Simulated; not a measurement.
# Tb2P2, r2SCAN: a self-consistent calculation at fixed positions

Program: an electronic-structure code (development build), plane waves with its own PAW datasets. The cell is a known structure type with other elements put in, at an estimated volume. It was generated, and needn't be a real material.

## Input

Lengths are in Å, energies in eV and positions fractional. Keys for the starting density, mixing and convergence are left out.

```yaml
crystal:
  lattice:
    - [2.80661664, 2.80661664, 0.0]
    - [-2.80661664, 2.80661664, 0.0]
    - [0.0, 0.0, 5.61323329]
  atoms:
    - { symbol: Tb, position: [0.0, 0.0, 0.0], spin: 6.0 }
    - { symbol: Tb, position: [0.5, 0.5, 0.5], spin: 6.0 }
    - { symbol: P, position: [0.0, 0.0, 0.5] }
    - { symbol: P, position: [0.5, 0.5, 0.0] }
kpoints:
  mp_grid: { grid: [5, 5, 3], shift: [0.5, 0.5, 0.0] }
magnetization:
  spin_polarized: true
scf:
  occupations: { method: fermi_dirac }
hamiltonian:
  pseudopotentials: { kind: paw }
  xc: r2scan
basis:
  ecutwfc: 500
```

## Result

- Free energy: -21439.5290 eV per cell, -5359.8823 eV per atom (its zero depends on the PAW datasets)
- Energy extrapolated to zero smearing: -21439.5082 eV per cell
- Valence electrons: 48
- k-points at the start of the run: 12
- Spin: collinear
- Total spin moment of the cell: about 12.1 μB

Electrons near each atom are the smooth valence density's integral over a sphere (radii in Å: Tb 1.40, P 1.39). The spheres may overlap, only waves up to 11 Å⁻¹ are summed, and the values aren't ionic charges. The spin moments are the program's own, from other spheres that don't overlap.

| Atom | Electrons | Spin moment, μB |
|---|---|---|
| Tb 1 | 16.73 | 6.01 |
| Tb 2 | 16.73 | 6.01 |
| P 3 | 4.73 | -0.07 |
| P 4 | 4.73 | -0.07 |

Long-wave Fourier components of the smooth valence density, as its integral over the cell times exp(-iG·r), in electrons:

| h k l | d, Å | Re | Im |
|---|---|---|---|
| 0 1 1 | 3.241 | 19.9 | 0.00 |
| 0 1 -1 | 3.241 | 19.9 | 0.00 |
| 1 0 1 | 3.241 | 19.9 | 0.00 |
| 1 0 -1 | 3.241 | 19.9 | 0.00 |
| 0 0 2 | 2.807 | 24.9 | 0.00 |
| 1 1 0 | 2.807 | 24.9 | 0.00 |
| 1 -1 0 | 2.807 | 24.9 | 0.00 |
| 1 1 2 | 1.985 | 15.5 | 0.00 |
| 1 1 -2 | 1.985 | 15.5 | 0.00 |
| 1 -1 2 | 1.985 | 15.5 | 0.00 |
| 1 -1 -2 | 1.985 | 15.5 | 0.00 |
| 0 2 0 | 1.985 | 15.5 | 0.00 |
| 2 0 0 | 1.985 | 15.5 | 0.00 |
| 0 1 3 | 1.692 | 12.0 | 0.00 |

This state isn't known to be the ground state. An open f shell has many self-consistent states, and a run often ends in a higher one.
